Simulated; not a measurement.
# C2Br6F6Si2, r2SCAN: a self-consistent calculation at fixed positions

Program: an electronic-structure code (development build), plane waves with its own PAW datasets. The cell is a known structure type with other elements put in, at an estimated volume. It was generated, and needn't be a real material.

## Input

Lengths are in Å, energies in eV and positions fractional. Keys for the starting density, mixing and convergence are left out.

```yaml
crystal:
  lattice:
    - [6.052984, 4.877632, 0.0]
    - [6.052984, -4.877632, 0.0]
    - [0.307224, 0.0, -6.466753]
  atoms:
    - { symbol: C, position: [0.3542, 0.3542, 0.2408] }
    - { symbol: C, position: [0.6458, 0.6458, 0.7592] }
    - { symbol: Br, position: [0.3005, 0.9488, 0.19383] }
    - { symbol: Br, position: [0.0512, 0.6995, 0.80617] }
    - { symbol: Br, position: [0.6995, 0.0512, 0.80617] }
    - { symbol: Br, position: [0.9488, 0.3005, 0.19383] }
    - { symbol: F, position: [0.37036, 0.37036, 0.0265] }
    - { symbol: F, position: [0.62964, 0.62964, 0.9735] }
    - { symbol: Br, position: [0.17275, 0.17275, 0.6389] }
    - { symbol: Br, position: [0.82725, 0.82725, 0.3611] }
    - { symbol: Si, position: [0.19175, 0.19175, 0.31805] }
    - { symbol: Si, position: [0.80825, 0.80825, 0.68195] }
    - { symbol: F, position: [0.52016, 0.29056, 0.3157] }
    - { symbol: F, position: [0.70944, 0.47984, 0.6843] }
    - { symbol: F, position: [0.47984, 0.70944, 0.6843] }
    - { symbol: F, position: [0.29056, 0.52016, 0.3157] }
kpoints:
  mp_grid: { grid: [3, 3, 3], shift: [0.5, 0.5, 0.0] }
magnetization:
  spin_polarized: false
scf:
  occupations: { method: fermi_dirac }
  lower_state_search: "off"
hamiltonian:
  pseudopotentials: { kind: paw }
  xc: r2scan
basis:
  ecutwfc: 500
```

## Result

- Free energy: -23399.7716 eV per cell, -1462.4857 eV per atom (its zero depends on the PAW datasets)
- Energy extrapolated to zero smearing: -23399.7716 eV per cell
- Valence electrons: 100
- k-points at the start of the run: 10
- Spin: not polarised

Electrons near each atom are the smooth valence density's integral over a sphere (radii in Å: C 1.06, Br 1.40, F 0.96, Si 1.40). The spheres may overlap, only waves up to 11 Å⁻¹ are summed, and the values aren't ionic charges.

| Atom | Electrons |
|---|---|
| C 1 | 5.10 |
| C 2 | 5.10 |
| Br 3 | 6.26 |
| Br 4 | 6.26 |
| Br 5 | 6.26 |
| Br 6 | 6.26 |
| F 7 | 6.82 |
| F 8 | 6.82 |
| Br 9 | 6.26 |
| Br 10 | 6.26 |
| Si 11 | 4.47 |
| Si 12 | 4.47 |
| F 13 | 6.83 |
| F 14 | 6.83 |
| F 15 | 6.83 |
| F 16 | 6.83 |

Long-wave Fourier components of the smooth valence density, as its integral over the cell times exp(-iG·r), in electrons:

| h k l | d, Å | Re | Im |
|---|---|---|---|
| 0 1 0 | 7.593 | -14.6 | 0.00 |
| 1 0 0 | 7.593 | -14.6 | 0.00 |
| 0 0 1 | 6.467 | 0.86 | 0.00 |
| 1 1 0 | 6.046 | -3.06 | 0.00 |
| 0 1 1 | 4.997 | -23.3 | 0.00 |
| 1 0 1 | 4.997 | -23.3 | 0.00 |
| 1 -1 0 | 4.878 | 24.5 | 0.00 |
| 0 1 -1 | 4.852 | 15.2 | 0.00 |
| 1 0 -1 | 4.852 | 15.2 | 0.00 |
| 1 1 1 | 4.525 | 14.6 | 0.00 |
| 1 1 -1 | 4.316 | -14.6 | 0.00 |
| 1 -1 1 | 3.894 | 0.88 | 0.00 |
| 1 -1 -1 | 3.894 | 0.88 | 0.00 |
| 0 2 0 | 3.796 | -7.85 | 0.00 |

This state isn't known to be the ground state.
